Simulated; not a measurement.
# Ni4Sr, r2SCAN with spin-orbit coupling: a self-consistent calculation at fixed positions

Program: an electronic-structure code (development build), plane waves with its own PAW datasets. The cell is a known structure type with other elements put in, at an estimated volume. It was generated, and needn't be a real material.

## Input

Lengths are in Å, energies in eV and positions fractional. Keys for the starting density, mixing and convergence are left out.

```yaml
crystal:
  lattice:
    - [0.0, 4.086079, 0.0]
    - [4.086079, 0.0, 0.0]
    - [2.04304, 2.04304, -5.097297]
  atoms:
    - { symbol: Ni, position: [0.75, 0.25, 0.5], spin: 2, spin_axis: [0.0, 1.0, 0.0] }
    - { symbol: Ni, position: [0.25, 0.75, 0.5], spin: 2, spin_axis: [0.0, 1.0, 0.0] }
    - { symbol: Ni, position: [0.39572, 0.39572, 0.20856], spin: 2, spin_axis: [0.0, 1.0, 0.0] }
    - { symbol: Ni, position: [0.60428, 0.60428, 0.79144], spin: 2, spin_axis: [0.0, 1.0, 0.0] }
    - { symbol: Sr, position: [0.0, 0.0, 0.0] }
kpoints:
  mp_grid: { grid: [5, 5, 4], shift: [0.5, 0.5, 0.0] }
magnetization:
  noncollinear: true
  spin_orbit: true
scf:
  occupations: { method: fermi_dirac, width: 0.0704 }
hamiltonian:
  pseudopotentials: { kind: paw_fr }
  xc: r2scan
basis:
  ecutwfc: 500
```

## Result

- Free energy: -26924.3386 eV per cell, -5384.8677 eV per atom (its zero depends on the PAW datasets)
- Energy extrapolated to zero smearing: -26924.2791 eV per cell
- Valence electrons: 82
- k-points at the start of the run: 51
- Spin: spinor wavefunctions
- Total spin moment of the cell: about (0.0, 2.5, 0.0) μB

Electrons near each atom are the smooth valence density's integral over a sphere (radii in Å: Ni 1.38, Sr 1.40). The spheres may overlap, only waves up to 11 Å⁻¹ are summed, and the values aren't ionic charges. The spin moments are the program's own, under a smooth weight round each atom that overlaps its neighbours', so an atom can show some of a neighbour's spin and they needn't add up to the total.

| Atom | Electrons | Spin moment (x, y, z), μB |
|---|---|---|
| Ni 1 | 17.41 | 0.00, 0.64, 0.00 |
| Ni 2 | 17.41 | 0.00, 0.64, 0.00 |
| Ni 3 | 17.73 | 0.00, 0.73, 0.00 |
| Ni 4 | 17.73 | 0.00, 0.73, 0.00 |
| Sr 5 | 8.19 | 0.00, -0.04, 0.00 |

Long-wave Fourier components of the smooth valence density, as its integral over the cell times exp(-iG·r), in electrons:

| h k l | d, Å | Re | Im |
|---|---|---|---|
| 0 0 1 | 5.097 | -16.8 | 0.00 |
| 1 0 1 | 3.793 | -17.9 | 0.00 |
| 0 1 0 | 3.793 | -17.9 | 0.00 |
| 0 1 1 | 3.793 | -17.9 | 0.00 |
| 1 0 0 | 3.793 | -17.9 | 0.00 |
| 1 1 1 | 2.889 | 4.40 | 0.00 |
| 1 -1 0 | 2.889 | 4.40 | 0.00 |
| 1 0 2 | 2.613 | 13.5 | 0.00 |
| 0 1 2 | 2.613 | 13.5 | 0.00 |
| 0 1 -1 | 2.613 | 13.5 | 0.00 |
| 1 0 -1 | 2.613 | 13.5 | 0.00 |
| 0 0 2 | 2.549 | 7.03 | 0.00 |
| 1 1 0 | 2.514 | 34.7 | 0.00 |
| 1 1 2 | 2.514 | 34.7 | 0.00 |

This state isn't known to be the ground state.
